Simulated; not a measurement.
# S2O8Mn2, PBE: a self-consistent calculation at fixed positions

Program: an electronic-structure code (development build), plane waves with its own PAW datasets. The cell is strained, with displaced atoms. It was generated, and needn't be a real material.

## Input

Lengths are in Å, energies in eV and positions fractional. Keys for the starting density, mixing and convergence are left out.

```yaml
crystal:
  lattice:
    - [2.649373, 4.014358, 0.012138]
    - [2.606984, -3.98661, -0.010732]
    - [-0.001829, -0.019464, -6.838901]
  atoms:
    - { symbol: S, position: [0.352256, 0.64927, 0.745152] }
    - { symbol: S, position: [0.637032, 0.347787, 0.250039] }
    - { symbol: O, position: [0.248181, 0.737528, 0.933531] }
    - { symbol: O, position: [0.746295, 0.243644, 0.451835] }
    - { symbol: O, position: [0.744067, 0.239052, 0.061713] }
    - { symbol: O, position: [0.250514, 0.751788, 0.559038] }
    - { symbol: Mn, position: [0.01455, 0.996733, 0.996195] }
    - { symbol: Mn, position: [0.99692, 0.997458, 0.511269] }
    - { symbol: O, position: [0.734465, 0.788718, 0.748413] }
    - { symbol: O, position: [0.287331, 0.230533, 0.248133] }
    - { symbol: O, position: [0.789303, 0.726312, 0.257562] }
    - { symbol: O, position: [0.212478, 0.276911, 0.73987] }
kpoints:
  mp_grid: { grid: [4, 4, 3], shift: [0.5, 0.0, 0.0] }
magnetization:
  spin_polarized: false
scf:
  occupations: { method: fermi_dirac }
  lower_state_search: "off"
hamiltonian:
  pseudopotentials: { kind: paw }
  xc: pbe
basis:
  ecutwfc: 420
```

## Result

- Free energy: -14131.8684 eV per cell, -1177.6557 eV per atom (its zero depends on the PAW datasets)
- Energy extrapolated to zero smearing: -14131.6328 eV per cell
- Valence electrons: 90
- k-points at the start of the run: 24
- Spin: not polarised

Electrons near each atom are the smooth valence density's integral over a sphere (radii in Å: S 1.32, O 0.95, Mn 1.40). The spheres may overlap, only waves up to 11 Å⁻¹ are summed, and the values aren't ionic charges.

| Atom | Electrons |
|---|---|
| S 1 | 8.41 |
| S 2 | 8.14 |
| O 3 | 5.87 |
| O 4 | 5.74 |
| O 5 | 5.79 |
| O 6 | 5.87 |
| Mn 7 | 14.35 |
| Mn 8 | 14.56 |
| O 9 | 5.70 |
| O 10 | 5.82 |
| O 11 | 5.71 |
| O 12 | 5.76 |

Long-wave Fourier components of the smooth valence density, as its integral over the cell times exp(-iG·r), in electrons:

| h k l | d, Å | Re | Im |
|---|---|---|---|
| 0 0 1 | 6.839 | -1.02 | 1.81 |
| 1 0 0 | 4.414 | 20.4 | -0.86 |
| 0 1 0 | 4.372 | 20.7 | 0.31 |
| 1 -1 0 | 4.000 | 20.2 | -0.81 |
| 1 0 -1 | 3.715 | -11.8 | -3.29 |
| 1 0 1 | 3.703 | 11.6 | 0.69 |
| 0 1 1 | 3.688 | -12.0 | 1.22 |
| 0 1 -1 | 3.679 | 11.8 | -1.21 |
| 1 -1 -1 | 3.462 | 12.0 | -1.55 |
| 1 -1 1 | 3.444 | -12.4 | -0.53 |
| 0 0 2 | 3.419 | 11.7 | -1.88 |
| 1 0 -2 | 2.708 | 20.9 | 0.55 |
| 1 0 2 | 2.699 | 20.6 | -0.91 |
| 0 1 2 | 2.697 | 19.7 | -1.31 |

This state isn't known to be the ground state.
